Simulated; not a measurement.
# Cl8, a composed functional: a self-consistent calculation at fixed positions

Program: an electronic-structure code (development build), plane waves with its own PAW datasets. The cell is strained, with displaced atoms. It was generated, and needn't be a real material.

## Input

Lengths are in Å, energies in eV and positions fractional. Keys for the starting density, mixing and convergence are left out.

```yaml
crystal:
  lattice:
    - [-6.543393, -0.15976, 0.037591]
    - [-0.211477, -8.3326, 0.105907]
    - [-0.026988, -0.057441, 4.460235]
  atoms:
    - { symbol: Cl, position: [0.995351, 0.894906, 0.126996] }
    - { symbol: Cl, position: [0.481533, 0.89413, 0.62643] }
    - { symbol: Cl, position: [0.986265, 0.60304, 0.625949] }
    - { symbol: Cl, position: [0.535049, 0.591609, 0.185532] }
    - { symbol: Cl, position: [0.998687, 0.087134, 0.872638] }
    - { symbol: Cl, position: [0.499548, 0.125991, 0.369482] }
    - { symbol: Cl, position: [0.003186, 0.402543, 0.377357] }
    - { symbol: Cl, position: [0.510556, 0.41765, 0.871704] }
kpoints:
  mp_grid: { grid: [3, 2, 4], shift: [0.0, 0.0, 0.0] }
magnetization:
  spin_polarized: false
scf:
  occupations: { method: fermi_dirac }
  lower_state_search: "off"
hamiltonian:
  pseudopotentials: { kind: paw }
  xc: { exchange: rpw86, correlation: pbe }
basis:
  ecutwfc: 420
```

## Result

- Free energy: -8759.4233 eV per cell, -1094.9279 eV per atom (its zero depends on the PAW datasets)
- Energy extrapolated to zero smearing: -8759.4210 eV per cell
- Valence electrons: 56
- k-points at the start of the run: 14
- Spin: not polarised

Electrons near each atom are the smooth valence density's integral over a sphere (radii in Å: Cl 1.28). The spheres may overlap, only waves up to 11 Å⁻¹ are summed, and the values aren't ionic charges.

| Atom | Electrons |
|---|---|
| Cl 1 | 6.28 |
| Cl 2 | 5.99 |
| Cl 3 | 6.17 |
| Cl 4 | 6.13 |
| Cl 5 | 6.28 |
| Cl 6 | 5.99 |
| Cl 7 | 6.17 |
| Cl 8 | 6.13 |

Long-wave Fourier components of the smooth valence density, as its integral over the cell times exp(-iG·r), in electrons:

| h k l | d, Å | Re | Im |
|---|---|---|---|
| 0 1 0 | 8.323 | -1.17 | 0.49 |
| 1 0 0 | 6.537 | 0.18 | 1.60 |
| 1 1 0 | 5.269 | 0.73 | -0.97 |
| 1 -1 0 | 5.021 | 1.69 | -2.86 |
| 0 0 1 | 4.459 | -1.56 | -1.01 |
| 0 2 0 | 4.162 | 11.9 | -0.12 |
| 0 1 1 | 3.972 | 1.04 | 1.02 |
| 0 1 -1 | 3.890 | 1.98 | -1.18 |
| 1 0 1 | 3.702 | 1.90 | 1.79 |
| 1 0 -1 | 3.665 | 0.43 | -0.09 |
| 1 2 0 | 3.592 | 2.20 | 1.08 |
| 1 1 1 | 3.446 | 17.1 | 0.78 |
| 1 -2 0 | 3.434 | -0.56 | -0.03 |
| 1 1 -1 | 3.363 | 15.9 | 0.35 |

This state isn't known to be the ground state.
